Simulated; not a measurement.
# LaCoO3, r2SCAN with spin-orbit coupling: a self-consistent calculation at fixed positions

Program: an electronic-structure code (development build), plane waves with its own PAW datasets. The cell is strained, with displaced atoms. It was generated, and needn't be a real material.

## Input

Lengths are in Å, energies in eV and positions fractional. Keys for the starting density, mixing and convergence are left out.

```yaml
crystal:
  lattice:
    - [3.748604, -0.019998, -0.010014]
    - [-0.019998, 3.923786, -0.016194]
    - [-0.010014, -0.016194, 3.80449]
  atoms:
    - { symbol: La, position: [0.963967, 0.049772, 0.97207] }
    - { symbol: Co, position: [0.498792, 0.497578, 0.459599], spin: 3, spin_axis: [0.99998, -0.00533, -0.00267] }
    - { symbol: O, position: [0.49233, 0.523045, 0.999003] }
    - { symbol: O, position: [0.046114, 0.463464, 0.497406] }
    - { symbol: O, position: [0.507047, 0.005867, 0.477904] }
kpoints:
  mp_grid: { grid: [5, 5, 5], shift: [0.5, 0.5, 0.5] }
magnetization:
  noncollinear: true
  spin_orbit: true
scf:
  occupations: { method: fermi_dirac }
hamiltonian:
  pseudopotentials: { kind: paw_fr }
  xc: r2scan
basis:
  ecutwfc: 500
```

## Result

- Free energy: -13090.5290 eV per cell, -2618.1058 eV per atom (its zero depends on the PAW datasets)
- Energy extrapolated to zero smearing: -13090.5106 eV per cell
- Valence electrons: 46
- k-points at the start of the run: 125
- Spin: spinor wavefunctions
- Total spin moment of the cell: about (1.7, 0.0, 0.0) μB

Electrons near each atom are the smooth valence density's integral over a sphere (radii in Å: La 1.40, Co 1.39, O 0.95). The spheres may overlap, only waves up to 11 Å⁻¹ are summed, and the values aren't ionic charges. The spin moments are the program's own, under a smooth weight round each atom that overlaps its neighbours', so an atom can show some of a neighbour's spin and they needn't add up to the total.

| Atom | Electrons | Spin moment (x, y, z), μB |
|---|---|---|
| La 1 | 8.15 | 0.00, 0.00, 0.00 |
| Co 2 | 18.21 | 1.54, -0.01, -0.01 |
| O 3 | 5.78 | 0.23, 0.00, 0.00 |
| O 4 | 5.82 | 0.26, 0.00, 0.00 |
| O 5 | 5.74 | 0.09, 0.00, 0.00 |

Long-wave Fourier components of the smooth valence density, as the integral over the cell of the density times exp(-iG·r), in electrons:

| h k l | d, Å | Re | Im |
|---|---|---|---|
| 0 1 0 | 3.924 | -13.3 | -2.64 |
| 0 0 1 | 3.804 | -12.8 | -3.23 |
| 1 0 0 | 3.748 | -13.6 | -0.32 |
| 0 1 -1 | 2.743 | 10.2 | -2.11 |
| 1 -1 0 | 2.725 | 10.9 | 4.61 |
| 0 1 1 | 2.720 | 10.4 | 3.88 |
| 1 1 0 | 2.696 | 10.8 | 0.16 |
| 1 0 -1 | 2.677 | 10.5 | -2.38 |
| 1 0 1 | 2.663 | 10.2 | 5.58 |
| 1 -1 1 | 2.217 | 1.40 | -1.77 |
| 1 -1 -1 | 2.213 | 1.73 | 1.76 |
| 1 1 -1 | 2.210 | 2.16 | 0.48 |
| 1 1 1 | 2.190 | 2.32 | -2.92 |
| 0 2 0 | 1.962 | 18.8 | -0.21 |

This state isn't known to be the ground state.
